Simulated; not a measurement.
# Ga3Cd3Ce3, PBE: a self-consistent calculation at fixed positions

Program: an electronic-structure code (development build), plane waves with its own PAW datasets. The cell is a known structure type with other elements put in, then strained and with its atoms displaced. It was generated, and needn't be a real material.

## Input

Lengths are in Å, energies in eV and positions fractional. Keys for the starting density, mixing and convergence are left out.

```yaml
crystal:
  lattice:
    - [3.929386, 6.892203, 0.004453]
    - [-3.531338, 6.662389, 0.0053]
    - [-0.000512, 0.003402, 4.567619]
  atoms:
    - { symbol: Ga, position: [0.011527, 0.993801, 0.028308] }
    - { symbol: Ga, position: [0.33555, 0.316076, 0.528798] }
    - { symbol: Ga, position: [0.679185, 0.666596, 0.442591] }
    - { symbol: Cd, position: [0.766915, 0.248815, 0.486168] }
    - { symbol: Cd, position: [0.247276, 0.995011, 0.488797] }
    - { symbol: Cd, position: [0.983192, 0.765904, 0.487236] }
    - { symbol: Ce, position: [0.426904, 0.566401, 0.003615] }
    - { symbol: Ce, position: [0.583766, 0.994884, 0.996391] }
    - { symbol: Ce, position: [0.994017, 0.423264, 0.046637] }
kpoints:
  mp_grid: { grid: [3, 3, 4], shift: [0.5, 0.0, 0.0] }
magnetization:
  spin_polarized: false
scf:
  occupations: { method: fermi_dirac }
  lower_state_search: "off"
hamiltonian:
  pseudopotentials: { kind: paw }
  xc: pbe
basis:
  ecutwfc: 420
```

## Result

- Free energy: -55842.3171 eV per cell, -6204.7019 eV per atom (its zero depends on the PAW datasets)
- Energy extrapolated to zero smearing: -55841.9062 eV per cell
- Valence electrons: 135
- k-points at the start of the run: 19
- Spin: not polarised

Electrons near each atom are the smooth valence density's integral over a sphere (radii in Å: Ga 1.40, Cd 1.40, Ce 1.40). The spheres may overlap, only waves up to 11 Å⁻¹ are summed, and the values aren't ionic charges.

| Atom | Electrons |
|---|---|
| Ga 1 | 11.96 |
| Ga 2 | 11.98 |
| Ga 3 | 12.07 |
| Cd 4 | 18.77 |
| Cd 5 | 18.74 |
| Cd 6 | 18.75 |
| Ce 7 | 9.26 |
| Ce 8 | 9.28 |
| Ce 9 | 9.30 |

Long-wave Fourier components of the smooth valence density, as its integral over the cell times exp(-iG·r), in electrons:

| h k l | d, Å | Re | Im |
|---|---|---|---|
| 1 1 0 | 6.768 | 9.93 | -2.11 |
| 1 0 0 | 6.700 | 13.7 | 2.41 |
| 0 1 0 | 6.367 | 13.6 | 0.09 |
| 0 0 1 | 4.568 | -37.4 | -10.0 |
| 2 1 0 | 3.967 | 8.91 | 15.7 |
| 1 1 1 | 3.789 | -4.67 | 0.26 |
| 1 1 -1 | 3.784 | 6.37 | 1.95 |
| 1 0 1 | 3.775 | 2.13 | -6.04 |
| 1 0 -1 | 3.773 | -7.97 | 2.76 |
| 1 2 0 | 3.761 | 6.90 | -17.4 |
| 1 -1 0 | 3.725 | 11.2 | -20.9 |
| 0 1 1 | 3.713 | 1.19 | 0.81 |
| 0 1 -1 | 3.710 | -6.85 | 0.90 |
| 2 2 0 | 3.384 | -0.63 | -4.59 |

This state isn't known to be the ground state.
